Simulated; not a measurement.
# Co6MgP4, LDA: a self-consistent calculation at fixed positions

Program: an electronic-structure code (development build), plane waves with its own PAW datasets. The cell is disordered. It was generated, and needn't be a real material.

## Input

Lengths are in Å, energies in eV and positions fractional. Keys for the starting density, mixing and convergence are left out.

```yaml
crystal:
  lattice:
    - [4.783531, -0.134832, -0.383459]
    - [-0.430815, 5.009133, 0.367556]
    - [0.746438, 0.407032, 5.803614]
  atoms:
    - { symbol: Co, position: [0.960323, 0.484462, 0.409398] }
    - { symbol: Co, position: [0.061719, 0.95472, 0.298899] }
    - { symbol: Co, position: [0.561332, 0.99273, 0.334181] }
    - { symbol: Co, position: [0.159468, 0.264313, 0.731674] }
    - { symbol: Co, position: [0.877752, 0.306575, 0.067928] }
    - { symbol: Co, position: [0.641347, 0.398683, 0.736766] }
    - { symbol: Mg, position: [0.798367, 0.887602, 0.698005] }
    - { symbol: P, position: [0.43056, 0.43642, 0.397136] }
    - { symbol: P, position: [0.358374, 0.716966, 0.087042] }
    - { symbol: P, position: [0.269281, 0.724687, 0.620258] }
    - { symbol: P, position: [0.363392, 0.28535, 0.073409] }
kpoints:
  mp_grid: { grid: [4, 4, 3], shift: [0.5, 0.0, 0.5] }
magnetization:
  spin_polarized: false
scf:
  occupations: { method: fermi_dirac, width: 0.0232 }
  lower_state_search: "off"
hamiltonian:
  pseudopotentials: { kind: paw }
  xc: lda
basis:
  ecutwfc: 420
```

## Result

- Free energy: -35179.6285 eV per cell, -3198.1480 eV per atom (its zero depends on the PAW datasets)
- Energy extrapolated to zero smearing: -35179.6132 eV per cell
- Valence electrons: 132
- k-points at the start of the run: 24
- Spin: not polarised

Electrons near each atom are the smooth valence density's integral over a sphere (radii in Å: Co 1.39, Mg 1.40, P 1.39). The spheres may overlap, only waves up to 11 Å⁻¹ are summed, and the values aren't ionic charges.

| Atom | Electrons |
|---|---|
| Co 1 | 17.13 |
| Co 2 | 17.09 |
| Co 3 | 17.18 |
| Co 4 | 17.17 |
| Co 5 | 16.96 |
| Co 6 | 17.13 |
| Mg 7 | 9.30 |
| P 8 | 5.40 |
| P 9 | 4.86 |
| P 10 | 4.98 |
| P 11 | 5.42 |

Long-wave Fourier components of the smooth valence density, as its integral over the cell times exp(-iG·r), in electrons:

| h k l | d, Å | Re | Im |
|---|---|---|---|
| 0 0 1 | 5.804 | -16.6 | -7.03 |
| 0 1 0 | 4.958 | -2.79 | -27.1 |
| 1 0 0 | 4.758 | 18.8 | 11.4 |
| 0 1 1 | 4.054 | 10.0 | -34.0 |
| 1 0 1 | 3.797 | -2.94 | -6.70 |
| 1 -1 0 | 3.672 | -8.97 | 1.39 |
| 1 0 -1 | 3.572 | 0.25 | 11.0 |
| 0 1 -1 | 3.538 | -16.6 | 7.68 |
| 1 1 0 | 3.235 | -4.22 | -13.7 |
| 1 -1 -1 | 3.180 | 0.50 | -20.9 |
| 1 -1 1 | 3.031 | -0.20 | 31.1 |
| 1 1 1 | 2.999 | 15.2 | -9.05 |
| 0 0 2 | 2.902 | -30.5 | 7.86 |
| 1 1 -1 | 2.680 | 16.8 | -10.7 |

This state isn't known to be the ground state.
